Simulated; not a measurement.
# K2Ti2Mn2, ωPBEh: a self-consistent calculation at fixed positions

Program: an electronic-structure code (development build), plane waves with its own PAW datasets. The cell is a known structure type with other elements put in, at an estimated volume. It was generated, and needn't be a real material.

## Input

Lengths are in Å, energies in eV and positions fractional. Keys for the starting density, mixing and convergence are left out.

```yaml
crystal:
  lattice:
    - [4.21026, 0.0, 0.0]
    - [0.0, 4.21026, 0.0]
    - [0.0, 0.0, 7.572543]
  atoms:
    - { symbol: K, position: [0.0, 0.5, 0.644] }
    - { symbol: K, position: [0.5, 0.0, 0.356] }
    - { symbol: Ti, position: [0.0, 0.5, 0.182], spin: 1.0 }
    - { symbol: Ti, position: [0.5, 0.0, 0.818], spin: 1.0 }
    - { symbol: Mn, position: [0.0, 0.0, 0.0], spin: 4.5 }
    - { symbol: Mn, position: [0.5, 0.5, 0.0], spin: 4.5 }
kpoints:
  mp_grid: { grid: [4, 4, 3], shift: [0, 0, 0] }
magnetization:
  spin_polarized: true
scf:
  occupations: { method: fermi_dirac, width: 0.0482 }
hamiltonian:
  pseudopotentials: { kind: paw }
  xc: wpbeh
basis:
  ecutwfc: 420
```

## Result

- Free energy: -15869.6662 eV per cell, -2644.9444 eV per atom (its zero depends on the PAW datasets)
- Energy extrapolated to zero smearing: -15869.6520 eV per cell
- Valence electrons: 72
- k-points at the start of the run: 12
- Spin: collinear
- Total spin moment of the cell: about 1.7 μB

Electrons near each atom are the smooth valence density's integral over a sphere (radii in Å: K 1.40, Ti 1.40, Mn 1.40). The spheres may overlap, only waves up to 11 Å⁻¹ are summed, and the values aren't ionic charges. The spin moments are the program's own, from other spheres that don't overlap.

| Atom | Electrons | Spin moment, μB |
|---|---|---|
| K 1 | 7.95 | -0.11 |
| K 2 | 7.95 | -0.11 |
| Ti 3 | 11.03 | -1.62 |
| Ti 4 | 11.03 | -1.62 |
| Mn 5 | 14.44 | 3.43 |
| Mn 6 | 14.44 | 3.43 |

Long-wave Fourier components of the smooth valence density, as its integral over the cell times exp(-iG·r), in electrons:

| h k l | d, Å | Re | Im |
|---|---|---|---|
| 0 0 1 | 7.572 | 27.5 | 0.00 |
| 0 0 2 | 3.786 | 9.42 | 0.00 |
| 0 1 1 | 3.680 | 0.00 | 5.97 |
| 0 1 -1 | 3.680 | 0.00 | -5.97 |
| 1 0 1 | 3.680 | 0.00 | -5.97 |
| 1 0 -1 | 3.680 | 0.00 | 5.97 |
| 1 1 0 | 2.977 | -3.89 | 0.00 |
| 1 -1 0 | 2.977 | -3.89 | 0.00 |
| 0 1 2 | 2.815 | 0.00 | 19.8 |
| 0 1 -2 | 2.815 | 0.00 | -19.8 |
| 1 0 2 | 2.815 | 0.00 | -19.8 |
| 1 0 -2 | 2.815 | 0.00 | 19.8 |
| 1 1 1 | 2.771 | 19.6 | 0.00 |
| 1 1 -1 | 2.771 | 19.6 | 0.00 |

This state isn't known to be the ground state.
